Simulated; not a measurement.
# CuF3K, r2SCAN: a self-consistent calculation at fixed positions

Program: an electronic-structure code (development build), plane waves with its own PAW datasets. The cell is a known structure type with other elements put in, at an estimated volume. It was generated, and needn't be a real material.

## Input

Lengths are in Å, energies in eV and positions fractional. Keys for the starting density, mixing and convergence are left out.

```yaml
crystal:
  lattice:
    - [4.07949905, 0.0, 0.0]
    - [0.0, 4.07949905, 0.0]
    - [0.0, 0.0, 4.07949905]
  atoms:
    - { symbol: Cu, position: [0.0, 0.0, 0.0], spin: 1.0 }
    - { symbol: F, position: [0.5, 0.0, 0.0] }
    - { symbol: F, position: [0.0, 0.5, 0.0] }
    - { symbol: F, position: [0.0, 0.0, 0.5] }
    - { symbol: K, position: [0.5, 0.5, 0.5] }
kpoints:
  mp_grid: { grid: [5, 5, 5], shift: [0.5, 0.5, 0.5] }
magnetization:
  spin_polarized: true
scf:
  occupations: { method: gaussian, width: 0.0183 }
hamiltonian:
  pseudopotentials: { kind: paw }
  xc: r2scan
basis:
  ecutwfc: 500
```

## Result

- Free energy: -10606.1002 eV per cell, -2121.2200 eV per atom (its zero depends on the PAW datasets)
- Energy extrapolated to zero smearing: -10606.0999 eV per cell
- Valence electrons: 49
- k-points at the start of the run: 10
- Spin: collinear
- Total spin moment of the cell: about 1.0 μB

Electrons near each atom are the smooth valence density's integral over a sphere (radii in Å: Cu 1.40, F 0.96, K 1.40). The spheres may overlap, only waves up to 11 Å⁻¹ are summed, and the values aren't ionic charges. The spin moments are the program's own, from other spheres that don't overlap.

| Atom | Electrons | Spin moment, μB |
|---|---|---|
| Cu 1 | 18.58 | 0.77 |
| F 2 | 6.72 | 0.08 |
| F 3 | 6.72 | 0.08 |
| F 4 | 6.72 | 0.08 |
| K 5 | 7.80 | 0.00 |

Long-wave Fourier components of the smooth valence density, as the integral over the cell of the density times exp(-iG·r), in electrons:

| h k l | d, Å | Re | Im |
|---|---|---|---|
| 0 0 1 | 4.080 | 15.9 | 0.00 |
| 0 1 0 | 4.080 | 15.9 | 0.00 |
| 1 0 0 | 4.080 | 15.9 | 0.00 |
| 0 1 1 | 2.885 | 13.6 | 0.00 |
| 0 1 -1 | 2.885 | 13.6 | 0.00 |
| 1 0 1 | 2.885 | 13.6 | 0.00 |
| 1 0 -1 | 2.885 | 13.6 | 0.00 |
| 1 1 0 | 2.885 | 13.6 | 0.00 |
| 1 -1 0 | 2.885 | 13.6 | 0.00 |
| 1 1 1 | 2.355 | -5.14 | 0.00 |
| 1 1 -1 | 2.355 | -5.14 | 0.00 |
| 1 -1 1 | 2.355 | -5.14 | 0.00 |
| 1 -1 -1 | 2.355 | -5.14 | 0.00 |
| 0 0 2 | 2.040 | 26.9 | 0.00 |

This state isn't known to be the ground state.
